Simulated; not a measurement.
# PbCl3, PBE: a self-consistent calculation at fixed positions

Program: an electronic-structure code (development build), plane waves with its own PAW datasets. The system is an isolated atom, molecule or cluster in a periodic box.

## Input

Lengths are in Å, energies in eV and positions fractional. Keys for the starting density, mixing and convergence are left out.

```yaml
crystal:
  lattice:
    - [15.794741, 0.0, 0.0]
    - [0.0, 15.794741, 0.0]
    - [0.0, 0.0, 15.794741]
  atoms:
    - { symbol: Pb, position: [0.5, 0.5, 0.5] }
    - { symbol: Cl, position: [0.631871349, 0.5, 0.554174967] }
    - { symbol: Cl, position: [0.434064326, 0.614203938, 0.554174967] }
    - { symbol: Cl, position: [0.434064326, 0.385796062, 0.554174967] }
kpoints:
  mp_grid: { grid: [1, 1, 1], shift: [0.0, 0.0, 0.0] }
magnetization:
  spin_polarized: false
scf:
  occupations: { method: fermi_dirac }
  lower_state_search: "off"
hamiltonian:
  pseudopotentials: { kind: paw }
  xc: pbe
basis:
  ecutwfc: 420
```

## Result

- Free energy: -15145.9118 eV per cell, -3786.4780 eV per atom (its zero depends on the PAW datasets)
- Energy extrapolated to zero smearing: -15145.8425 eV per cell
- Valence electrons: 35
- k-points at the start of the run: 1
- Spin: not polarised

Electrons near each atom are the smooth valence density's integral over a sphere (radii in Å: Pb 1.40, Cl 1.28). The spheres may overlap, only waves up to 11 Å⁻¹ are summed, and the values aren't ionic charges.

| Atom | Electrons |
|---|---|
| Pb 1 | 12.37 |
| Cl 2 | 6.27 |
| Cl 3 | 6.27 |
| Cl 4 | 6.27 |

Long-wave Fourier components of the smooth valence density, as its integral over the cell times exp(-iG·r), in electrons:

| h k l | d, Å | Re | Im |
|---|---|---|---|
| 0 0 1 | 15.795 | -32.9 | 6.97 |
| 0 1 0 | 15.795 | -30.6 | 0.00 |
| 1 0 0 | 15.795 | -30.6 | -0.47 |
| 0 1 1 | 11.169 | 28.9 | -5.68 |
| 0 1 -1 | 11.169 | 28.9 | 5.68 |
| 1 0 1 | 11.169 | 29.0 | -5.25 |
| 1 0 -1 | 11.169 | 28.7 | 6.11 |
| 1 1 0 | 11.169 | 26.8 | -0.88 |
| 1 -1 0 | 11.169 | 26.8 | -0.88 |
| 1 1 1 | 9.119 | -25.1 | 5.35 |
| 1 1 -1 | 9.119 | -25.6 | -3.74 |
| 1 -1 1 | 9.119 | -25.1 | 5.35 |
| 1 -1 -1 | 9.119 | -25.6 | -3.74 |
| 0 0 2 | 7.897 | 27.3 | -12.1 |

This state isn't known to be the ground state.
